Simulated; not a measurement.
# Se4I4As4, a composed functional: a self-consistent calculation at fixed positions

Program: an electronic-structure code (development build), plane waves with its own PAW datasets. The cell is strained, with displaced atoms. It was generated, and needn't be a real material.

## Input

Lengths are in Å, energies in eV and positions fractional. Keys for the starting density, mixing and convergence are left out.

```yaml
crystal:
  lattice:
    - [8.876312, 0.003796, 0.05174]
    - [0.001799, 4.178049, 0.022522]
    - [-0.605437, 0.052152, 9.643986]
  atoms:
    - { symbol: Se, position: [0.100226, 0.081941, 0.229068] }
    - { symbol: Se, position: [0.411781, 0.578657, 0.323483] }
    - { symbol: Se, position: [0.888747, 0.914904, 0.830624] }
    - { symbol: Se, position: [0.583056, 0.476112, 0.649538] }
    - { symbol: I, position: [0.282155, 0.522676, 0.912283] }
    - { symbol: I, position: [0.233303, 0.98202, 0.625749] }
    - { symbol: I, position: [0.735876, 0.426993, 0.071499] }
    - { symbol: I, position: [0.803378, 0.994775, 0.449534] }
    - { symbol: As, position: [0.346438, 0.112939, 0.142242] }
    - { symbol: As, position: [0.128565, 0.641295, 0.364046] }
    - { symbol: As, position: [0.649452, 0.869971, 0.864812] }
    - { symbol: As, position: [0.890188, 0.268621, 0.627386] }
kpoints:
  mp_grid: { grid: [2, 4, 2], shift: [0.0, 0.0, 0.0] }
magnetization:
  spin_polarized: false
scf:
  occupations: { method: fermi_dirac }
  lower_state_search: "off"
hamiltonian:
  pseudopotentials: { kind: paw }
  xc:
    exchange: { pbe: { weight: 1.0, kappa: 0.733, mu: 0.189 } }
    correlation: pbe
basis:
  ecutwfc: 420
```

## Result

- Free energy: -71102.0426 eV per cell, -5925.1702 eV per atom (its zero depends on the PAW datasets)
- Energy extrapolated to zero smearing: -71102.0332 eV per cell
- Valence electrons: 192
- k-points at the start of the run: 12
- Spin: not polarised

Electrons near each atom are the smooth valence density's integral over a sphere (radii in Å: Se 1.40, I 1.40, As 1.40). The spheres may overlap, only waves up to 11 Å⁻¹ are summed, and the values aren't ionic charges.

| Atom | Electrons |
|---|---|
| Se 1 | 15.18 |
| Se 2 | 14.82 |
| Se 3 | 15.20 |
| Se 4 | 14.74 |
| I 5 | 15.02 |
| I 6 | 15.01 |
| I 7 | 15.04 |
| I 8 | 15.30 |
| As 9 | 13.77 |
| As 10 | 13.94 |
| As 11 | 13.95 |
| As 12 | 14.20 |

Long-wave Fourier components of the smooth valence density, as its integral over the cell times exp(-iG·r), in electrons:

| h k l | d, Å | Re | Im |
|---|---|---|---|
| 0 0 1 | 9.647 | -5.73 | 3.90 |
| 1 0 0 | 8.862 | 4.31 | -1.59 |
| 1 0 -1 | 6.719 | 17.6 | 3.25 |
| 1 0 1 | 6.349 | -43.3 | -0.68 |
| 0 0 2 | 4.824 | -13.3 | 1.77 |
| 2 0 0 | 4.431 | -35.1 | 8.66 |
| 1 0 -2 | 4.341 | -3.74 | 13.1 |
| 0 1 0 | 4.178 | 7.60 | 0.74 |
| 1 0 2 | 4.139 | -1.84 | 24.6 |
| 2 0 -1 | 4.116 | -10.6 | 7.41 |
| 2 0 1 | 3.942 | -16.8 | -3.71 |
| 0 1 1 | 3.849 | -11.0 | 4.23 |
| 0 1 -1 | 3.819 | 1.16 | -6.26 |
| 1 1 0 | 3.781 | 34.7 | -2.33 |

This state isn't known to be the ground state.
